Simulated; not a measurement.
# S6As2Tl2, PBE: a self-consistent calculation at fixed positions

Program: an electronic-structure code (development build), plane waves with its own PAW datasets. The cell is a known structure type with other elements put in, then strained and with its atoms displaced. It was generated, and needn't be a real material.

## Input

Lengths are in Å, energies in eV and positions fractional. Keys for the starting density, mixing and convergence are left out.

```yaml
crystal:
  lattice:
    - [0.013919, 6.969871, 0.032624]
    - [4.205812, -3.45558, 4.802884]
    - [4.124686, 3.471599, -4.719294]
  atoms:
    - { symbol: S, position: [0.498165, 0.293036, 0.291062] }
    - { symbol: S, position: [0.490659, 0.665159, 0.651421] }
    - { symbol: As, position: [0.297853, 0.306943, 0.661644] }
    - { symbol: As, position: [0.700128, 0.682825, 0.333497] }
    - { symbol: Tl, position: [0.010965, 0.739765, 0.742634] }
    - { symbol: Tl, position: [0.004098, 0.26764, 0.274882] }
    - { symbol: S, position: [0.435555, 0.216596, 0.789982] }
    - { symbol: S, position: [0.97994, 0.234526, 0.754256] }
    - { symbol: S, position: [0.537187, 0.776089, 0.239403] }
    - { symbol: S, position: [0.005829, 0.763643, 0.225765] }
kpoints:
  mp_grid: { grid: [3, 3, 3], shift: [0.5, 0.0, 0.5] }
magnetization:
  spin_polarized: false
scf:
  occupations: { method: fermi_dirac }
  lower_state_search: "off"
hamiltonian:
  pseudopotentials: { kind: paw }
  xc: pbe
basis:
  ecutwfc: 420
```

## Result

- Free energy: -38009.3035 eV per cell, -3800.9303 eV per atom (its zero depends on the PAW datasets)
- Energy extrapolated to zero smearing: -38009.3034 eV per cell
- Valence electrons: 92
- k-points at the start of the run: 14
- Spin: not polarised

Electrons near each atom are the smooth valence density's integral over a sphere (radii in Å: S 1.32, As 1.40, Tl 1.40). The spheres may overlap, only waves up to 11 Å⁻¹ are summed, and the values aren't ionic charges.

| Atom | Electrons |
|---|---|
| S 1 | 5.27 |
| S 2 | 5.60 |
| As 3 | 15.20 |
| As 4 | 15.67 |
| Tl 5 | 11.10 |
| Tl 6 | 11.09 |
| S 7 | 5.45 |
| S 8 | 5.84 |
| S 9 | 5.50 |
| S 10 | 6.19 |

Long-wave Fourier components of the smooth valence density, as its integral over the cell times exp(-iG·r), in electrons:

| h k l | d, Å | Re | Im |
|---|---|---|---|
| 0 1 0 | 6.341 | -13.1 | -0.78 |
| 0 0 1 | 6.217 | -17.6 | -1.02 |
| 1 0 0 | 5.655 | 3.91 | -1.70 |
| 1 -1 1 | 5.606 | -3.48 | -3.52 |
| 1 0 1 | 5.355 | 28.9 | 1.70 |
| 1 -1 0 | 5.335 | 28.1 | -0.80 |
| 0 1 -1 | 4.777 | -3.30 | -0.51 |
| 0 1 1 | 4.165 | 16.3 | 0.92 |
| 1 1 0 | 3.600 | -17.4 | -0.43 |
| 1 -2 1 | 3.569 | -10.8 | 0.31 |
| 1 0 -1 | 3.549 | -15.8 | -0.82 |
| 1 -1 2 | 3.530 | -7.15 | 0.74 |
| 2 -1 1 | 3.485 | 29.5 | -2.67 |
| 1 1 1 | 3.377 | -14.2 | 3.69 |

This state isn't known to be the ground state.
